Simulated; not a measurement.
# IrSi, PBE: a self-consistent calculation at fixed positions

Program: an electronic-structure code (development build), plane waves with its own PAW datasets. The cell is a known structure type with other elements put in, then strained and with its atoms displaced. It was generated, and needn't be a real material.

## Input

Lengths are in Å, energies in eV and positions fractional. Keys for the starting density, mixing and convergence are left out.

```yaml
crystal:
  lattice:
    - [2.918129, 0.015041, 0.010066]
    - [0.015041, 2.996373, -0.026503]
    - [0.010066, -0.026503, 2.845862]
  atoms:
    - { symbol: Ir, position: [0.417281, 0.457308, 0.487163] }
    - { symbol: Si, position: [0.941619, 0.012206, 0.990421] }
kpoints:
  mp_grid: { grid: [6, 6, 6], shift: [0.5, 0.5, 0.5] }
magnetization:
  spin_polarized: false
scf:
  occupations: { method: fermi_dirac, width: 0.0111 }
  lower_state_search: "off"
hamiltonian:
  pseudopotentials: { kind: paw }
  xc: pbe
basis:
  ecutwfc: 420
```

## Result

- Free energy: -12571.4329 eV per cell, -6285.7164 eV per atom (its zero depends on the PAW datasets)
- Energy extrapolated to zero smearing: -12571.4325 eV per cell
- Valence electrons: 21
- k-points at the start of the run: 108
- Spin: not polarised

Electrons near each atom are the smooth valence density's integral over a sphere (radii in Å: Ir 1.40, Si 1.40). The spheres may overlap, only waves up to 11 Å⁻¹ are summed, and the values aren't ionic charges.

| Atom | Electrons |
|---|---|
| Ir 1 | 16.49 |
| Si 2 | 4.17 |

Long-wave Fourier components of the smooth valence density, as the integral over the cell of the density times exp(-iG·r), in electrons:

| h k l | d, Å | Re | Im |
|---|---|---|---|
| 0 1 0 | 2.996 | -8.51 | -2.77 |
| 1 0 0 | 2.918 | -7.49 | -4.48 |
| 0 0 1 | 2.845 | -8.53 | -0.71 |
| 1 1 0 | 2.101 | 4.44 | 4.40 |
| 0 1 -1 | 2.082 | 6.09 | 1.13 |
| 1 -1 0 | 2.080 | 5.94 | 1.54 |
| 0 1 1 | 2.045 | 5.59 | 2.02 |
| 1 0 1 | 2.045 | 4.95 | 3.38 |
| 1 0 -1 | 2.030 | 5.34 | 2.50 |
| 1 1 -1 | 1.696 | -3.19 | -2.63 |
| 1 -1 1 | 1.693 | -3.90 | -1.37 |
| 1 1 1 | 1.684 | -2.69 | -3.05 |
| 1 -1 -1 | 1.665 | -3.92 | -0.72 |
| 0 2 0 | 1.498 | 2.18 | 1.43 |

This state isn't known to be the ground state.
